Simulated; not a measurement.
# WBr2ZnO6, r2SCAN50: a self-consistent calculation at fixed positions

Program: an electronic-structure code (development build), plane waves with its own PAW datasets. The cell is a known structure type with other elements put in, at an estimated volume. It was generated, and needn't be a real material.

## Input

Lengths are in Å, energies in eV and positions fractional. Keys for the starting density, mixing and convergence are left out.

```yaml
crystal:
  lattice:
    - [0.0, 3.869956, 3.869956]
    - [3.869956, 0.0, 3.869956]
    - [3.869956, 3.869956, 0.0]
  atoms:
    - { symbol: W, position: [0.0, 0.0, 0.0] }
    - { symbol: Br, position: [0.25, 0.25, 0.25] }
    - { symbol: Br, position: [0.75, 0.75, 0.75] }
    - { symbol: Zn, position: [0.5, 0.5, 0.5] }
    - { symbol: O, position: [0.776, 0.224, 0.224] }
    - { symbol: O, position: [0.224, 0.776, 0.224] }
    - { symbol: O, position: [0.224, 0.776, 0.776] }
    - { symbol: O, position: [0.776, 0.224, 0.776] }
    - { symbol: O, position: [0.224, 0.224, 0.776] }
    - { symbol: O, position: [0.776, 0.776, 0.224] }
kpoints:
  mp_grid: { grid: [2, 2, 2], shift: [0, 0, 0] }
magnetization:
  spin_polarized: false
scf:
  occupations: { method: fermi_dirac }
hamiltonian:
  pseudopotentials: { kind: paw }
  xc: r2scan50
basis:
  ecutwfc: 500
```

## Result

The hybrid ran on the mesh above. Its free energy and density were then corrected to a 4×4×4 mesh, by adding the change that an r2SCAN run showed between the two meshes.

- Free energy: -22680.4748 eV per cell, -2268.0475 eV per atom (its zero depends on the PAW datasets)
- Valence electrons: 76
- k-points at the start of the run: 3
- Spin: not polarised

Electrons near each atom are the smooth valence density's integral over a sphere (radii in Å: W 1.40, Br 1.40, Zn 1.40, O 0.95). The spheres may overlap, only waves up to 11 Å⁻¹ are summed, and the values aren't ionic charges.

| Atom | Electrons |
|---|---|
| W 1 | 16.21 |
| Br 2 | 5.54 |
| Br 3 | 5.54 |
| Zn 4 | 11.26 |
| O 5 | 5.86 |
| O 6 | 5.86 |
| O 7 | 5.86 |
| O 8 | 5.86 |
| O 9 | 5.86 |
| O 10 | 5.86 |

Long-wave Fourier components of the smooth valence density, as its integral over the cell times exp(-iG·r), in electrons:

| h k l | d, Å | Re | Im |
|---|---|---|---|
| 0 1 0 | 4.469 | 5.14 | 0.00 |
| 1 0 0 | 4.469 | 5.14 | 0.00 |
| 1 1 1 | 4.469 | 5.14 | 0.00 |
| 0 0 1 | 4.469 | 5.14 | 0.00 |
| 0 1 1 | 3.870 | 21.3 | 0.00 |
| 1 0 1 | 3.870 | 21.3 | 0.00 |
| 1 1 0 | 3.870 | 21.3 | 0.00 |
| 1 2 1 | 2.736 | 11.2 | 0.00 |
| 2 1 1 | 2.736 | 11.2 | 0.00 |
| 0 1 -1 | 2.736 | 11.2 | 0.00 |
| 1 0 -1 | 2.736 | 11.2 | 0.00 |
| 1 1 2 | 2.736 | 11.2 | 0.00 |
| 1 -1 0 | 2.736 | 11.2 | 0.00 |
| 1 2 0 | 2.334 | -3.23 | 0.00 |

This state isn't known to be the ground state.
